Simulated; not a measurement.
# FeCl2, r2SCANh: a self-consistent calculation at fixed positions

Program: an electronic-structure code (development build), plane waves with its own PAW datasets. The cell matches entry 9014952 of the Crystallography Open Database, at 0.985 times its volume per atom.

## Input

Lengths are in Å, energies in eV and positions fractional. Keys for the starting density, mixing and convergence are left out.

```yaml
crystal:
  lattice:
    - [1.786777, 3.094786, 0.0]
    - [-1.786777, 3.094786, 0.0]
    - [0.0, -2.06319, 5.764913]
  atoms:
    - { symbol: Fe, position: [0.0, 0.0, 0.0] }
    - { symbol: Cl, position: [0.58793, 0.58794, 0.7638] }
    - { symbol: Cl, position: [0.41207, 0.41206, 0.2362] }
kpoints:
  mp_grid: { grid: [4, 4, 2], shift: [0, 0, 0] }
magnetization:
  spin_polarized: false
scf:
  occupations: { method: fermi_dirac }
hamiltonian:
  pseudopotentials: { kind: paw }
  xc: r2scanh
basis:
  ecutwfc: 500
```

## Result

The hybrid ran on the mesh above. Its free energy and density were then corrected to a 6×6×3 mesh, by adding the change that an r2SCAN run showed between the two meshes.

- Free energy: -6653.6247 eV per cell, -2217.8749 eV per atom (its zero depends on the PAW datasets)
- Valence electrons: 30
- k-points at the start of the run: 14
- Spin: not polarised

Electrons near each atom are the smooth valence density's integral over a sphere (radii in Å: Fe 1.40, Cl 1.28). The spheres may overlap, only waves up to 11 Å⁻¹ are summed, and the values aren't ionic charges.

| Atom | Electrons |
|---|---|
| Fe 1 | 15.25 |
| Cl 2 | 6.24 |
| Cl 3 | 6.24 |

Long-wave Fourier components of the smooth valence density, as its integral over the cell times exp(-iG·r), in electrons:

| h k l | d, Å | Re | Im |
|---|---|---|---|
| 0 0 1 | 5.765 | 15.3 | 0.00 |
| 0 1 0 | 3.046 | 5.40 | 0.00 |
| 1 0 0 | 3.046 | 5.40 | 0.00 |
| 1 1 -1 | 3.046 | 5.40 | 0.00 |
| 0 1 -1 | 2.914 | 14.1 | 0.00 |
| 1 0 -1 | 2.914 | 14.1 | 0.00 |
| 1 1 0 | 2.914 | 14.1 | 0.00 |
| 0 0 2 | 2.882 | 4.70 | 0.00 |
| 0 1 1 | 2.517 | 7.07 | 0.00 |
| 1 0 1 | 2.517 | 7.07 | 0.00 |
| 1 1 -2 | 2.517 | 7.07 | 0.00 |
| 0 1 -2 | 2.306 | 13.5 | 0.00 |
| 1 0 -2 | 2.306 | 13.5 | 0.00 |
| 1 1 1 | 2.306 | 13.5 | 0.00 |

This state isn't known to be the ground state.
